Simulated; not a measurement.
# Cs4Sn2P3, revPBE with spin-orbit coupling: a self-consistent calculation at fixed positions

Program: an electronic-structure code (development build), plane waves with its own PAW datasets. The cell is a crystal's, with a point defect. It was generated, and needn't be a real material.

## Input

Lengths are in Å, energies in eV and positions fractional. Keys for the starting density, mixing and convergence are left out.

```yaml
crystal:
  lattice:
    - [0.022206, 0.03529, 6.410891]
    - [7.332976, -3.889781, 3.20951]
    - [7.287393, 3.845524, -3.15888]
  atoms:
    - { symbol: Cs, position: [0.302679, 0.046489, 0.653132] }
    - { symbol: Cs, position: [0.665157, 0.997258, 0.303896] }
    - { symbol: Cs, position: [0.12628, 0.707766, 0.003453] }
    - { symbol: Cs, position: [0.878723, 0.302624, 0.001604] }
    - { symbol: Sn, position: [0.246836, 0.491321, 0.508375] }
    - { symbol: Sn, position: [0.779293, 0.476779, 0.495359] }
    - { symbol: P, position: [0.336649, 0.753974, 0.429202] }
    - { symbol: P, position: [0.153247, 0.454504, 0.738657] }
    - { symbol: P, position: [0.85324, 0.576575, 0.248522] }
kpoints:
  mp_grid: { grid: [4, 3, 3], shift: [0.0, 0.0, 0.0] }
magnetization:
  noncollinear: true
  spin_orbit: true
scf:
  occupations: { method: gaussian, width: 0.0436 }
hamiltonian:
  pseudopotentials: { kind: paw_fr }
  xc: revpbe
basis:
  ecutwfc: 420
```

## Result

- Free energy: -37067.0880 eV per cell, -4118.5653 eV per atom (its zero depends on the PAW datasets)
- Energy extrapolated to zero smearing: -37067.0858 eV per cell
- Valence electrons: 79
- k-points at the start of the run: 19
- Spin: spinor wavefunctions, with every site's spin moment under 0.01 μB

Electrons near each atom are the smooth valence density's integral over a sphere (radii in Å: Cs 1.40, Sn 1.40, P 1.39). The spheres may overlap, only waves up to 11 Å⁻¹ are summed, and the values aren't ionic charges.

| Atom | Electrons |
|---|---|
| Cs 1 | 6.72 |
| Cs 2 | 6.70 |
| Cs 3 | 6.70 |
| Cs 4 | 6.70 |
| Sn 5 | 12.63 |
| Sn 6 | 12.47 |
| P 7 | 4.39 |
| P 8 | 4.68 |
| P 9 | 4.73 |

Long-wave Fourier components of the smooth valence density, as its integral over the cell times exp(-iG·r), in electrons:

| h k l | d, Å | Re | Im |
|---|---|---|---|
| 0 1 1 | 7.310 | 21.7 | -1.83 |
| 0 1 0 | 6.879 | -22.9 | 0.83 |
| 0 0 1 | 6.844 | -21.3 | -2.63 |
| 1 1 0 | 5.886 | -5.84 | -1.53 |
| 1 0 -1 | 5.856 | -5.27 | 3.20 |
| 1 0 0 | 4.972 | 7.97 | -4.03 |
| 1 1 -1 | 4.918 | 3.78 | 3.33 |
| 0 2 1 | 4.140 | -30.6 | -1.40 |
| 0 1 2 | 4.117 | -26.3 | -0.57 |
| 1 1 1 | 4.114 | 7.93 | 1.29 |
| 1 -1 -1 | 4.108 | -3.85 | -3.87 |
| 1 2 0 | 4.098 | -7.89 | 3.06 |
| 1 0 -2 | 4.063 | 13.2 | -1.69 |
| 1 2 1 | 3.893 | 0.97 | -2.29 |

This state isn't known to be the ground state.
